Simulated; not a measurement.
# AuCd, a composed functional: a self-consistent calculation at fixed positions

Program: an electronic-structure code (development build), plane waves with its own PAW datasets. The cell matches entry 9008803 of the Crystallography Open Database, at 0.987 times its volume per atom.

## Input

Lengths are in Å, energies in eV and positions fractional. Keys for the starting density, mixing and convergence are left out.

```yaml
crystal:
  lattice:
    - [3.32536026, 0.0, 0.0]
    - [0.0, 3.32536026, 0.0]
    - [0.0, 0.0, 3.32536026]
  atoms:
    - { symbol: Au, position: [0.0, 0.0, 0.0] }
    - { symbol: Cd, position: [0.5, 0.5, 0.5] }
kpoints:
  mp_grid: { grid: [5, 5, 5], shift: [0.5, 0.5, 0.5] }
magnetization:
  spin_polarized: false
scf:
  occupations: { method: gaussian, width: 0.0198 }
  lower_state_search: "off"
hamiltonian:
  pseudopotentials: { kind: paw }
  xc: { exchange: r2scan, correlation: pbe }
basis:
  ecutwfc: 500
```

## Result

- Free energy: -21430.0049 eV per cell, -10715.0024 eV per atom (its zero depends on the PAW datasets)
- Energy extrapolated to zero smearing: -21430.0039 eV per cell
- Valence electrons: 39
- k-points at the start of the run: 10
- Spin: not polarised

Electrons near each atom are the smooth valence density's integral over a sphere (radii in Å: Au 1.40, Cd 1.40). The spheres may overlap, only waves up to 11 Å⁻¹ are summed, and the values aren't ionic charges.

| Atom | Electrons |
|---|---|
| Au 1 | 17.87 |
| Cd 2 | 18.80 |

Long-wave Fourier components of the smooth valence density, as its integral over the cell times exp(-iG·r), in electrons:

| h k l | d, Å | Re | Im |
|---|---|---|---|
| 0 0 1 | 3.325 | -1.58 | 0.00 |
| 0 1 0 | 3.325 | -1.58 | 0.00 |
| 1 0 0 | 3.325 | -1.58 | 0.00 |
| 0 1 1 | 2.351 | 20.0 | 0.00 |
| 0 1 -1 | 2.351 | 20.0 | 0.00 |
| 1 0 1 | 2.351 | 20.0 | 0.00 |
| 1 0 -1 | 2.351 | 20.0 | 0.00 |
| 1 1 0 | 2.351 | 20.0 | 0.00 |
| 1 -1 0 | 2.351 | 20.0 | 0.00 |
| 1 1 1 | 1.920 | -2.22 | 0.00 |
| 1 1 -1 | 1.920 | -2.22 | 0.00 |
| 1 -1 1 | 1.920 | -2.22 | 0.00 |
| 1 -1 -1 | 1.920 | -2.22 | 0.00 |
| 0 0 2 | 1.663 | 12.0 | 0.00 |

This state isn't known to be the ground state.
